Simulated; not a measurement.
# Ni4W, LDA: a self-consistent calculation at fixed positions

Program: an electronic-structure code (development build), plane waves with its own PAW datasets. The cell is strained, with displaced atoms. It was generated, and needn't be a real material.

## Input

Lengths are in Å, energies in eV and positions fractional. Keys for the starting density, mixing and convergence are left out.

```yaml
crystal:
  lattice:
    - [0.013725, -0.020021, 3.510433]
    - [2.828539, -2.913977, 1.782428]
    - [2.761733, 2.860896, -1.760293]
  atoms:
    - { symbol: Ni, position: [0.385863, 0.794363, 0.586514] }
    - { symbol: Ni, position: [0.199652, 0.39696, 0.805679] }
    - { symbol: Ni, position: [0.598196, 0.210036, 0.409844] }
    - { symbol: Ni, position: [0.779794, 0.605391, 0.190446] }
    - { symbol: W, position: [0.020342, 0.990166, 0.001124] }
kpoints:
  mp_grid: { grid: [6, 5, 5], shift: [0.0, 0.0, 0.0] }
magnetization:
  spin_polarized: false
scf:
  occupations: { method: fermi_dirac, width: 0.0226 }
hamiltonian:
  pseudopotentials: { kind: paw }
  xc: lda
basis:
  ecutwfc: 420
```

## Result

- Free energy: -33223.9844 eV per cell, -6644.7969 eV per atom (its zero depends on the PAW datasets)
- Energy extrapolated to zero smearing: -33223.9806 eV per cell
- Valence electrons: 86
- k-points at the start of the run: 76
- Spin: not polarised

Electrons near each atom are the smooth valence density's integral over a sphere (radii in Å: Ni 1.38, W 1.40). The spheres may overlap, only waves up to 11 Å⁻¹ are summed, and the values aren't ionic charges.

| Atom | Electrons |
|---|---|
| Ni 1 | 18.26 |
| Ni 2 | 18.23 |
| Ni 3 | 18.21 |
| Ni 4 | 18.27 |
| W 5 | 12.80 |

Long-wave Fourier components of the smooth valence density, as the integral over the cell of the density times exp(-iG·r), in electrons:

| h k l | d, Å | Re | Im |
|---|---|---|---|
| 0 1 0 | 4.047 | -6.66 | 0.66 |
| 0 0 1 | 3.972 | -5.59 | -0.23 |
| 1 1 -1 | 3.012 | -6.89 | -0.62 |
| 1 1 0 | 2.983 | -3.49 | -1.32 |
| 1 0 0 | 2.982 | -7.39 | -1.57 |
| 1 0 -1 | 2.962 | -5.73 | -1.69 |
| 0 1 -1 | 2.877 | -8.17 | 0.74 |
| 0 1 1 | 2.795 | -4.98 | 0.45 |
| 1 2 -1 | 2.091 | -4.96 | 0.10 |
| 1 2 0 | 2.066 | 46.8 | 1.53 |
| 1 -1 0 | 2.064 | -4.74 | -1.28 |
| 1 1 -2 | 2.063 | 46.8 | 0.78 |
| 1 0 1 | 2.051 | 46.2 | 2.39 |
| 1 -1 -1 | 2.042 | 46.2 | 1.65 |

This state isn't known to be the ground state. Spin polarisation was switched off, and a magnetic state may lie much lower.
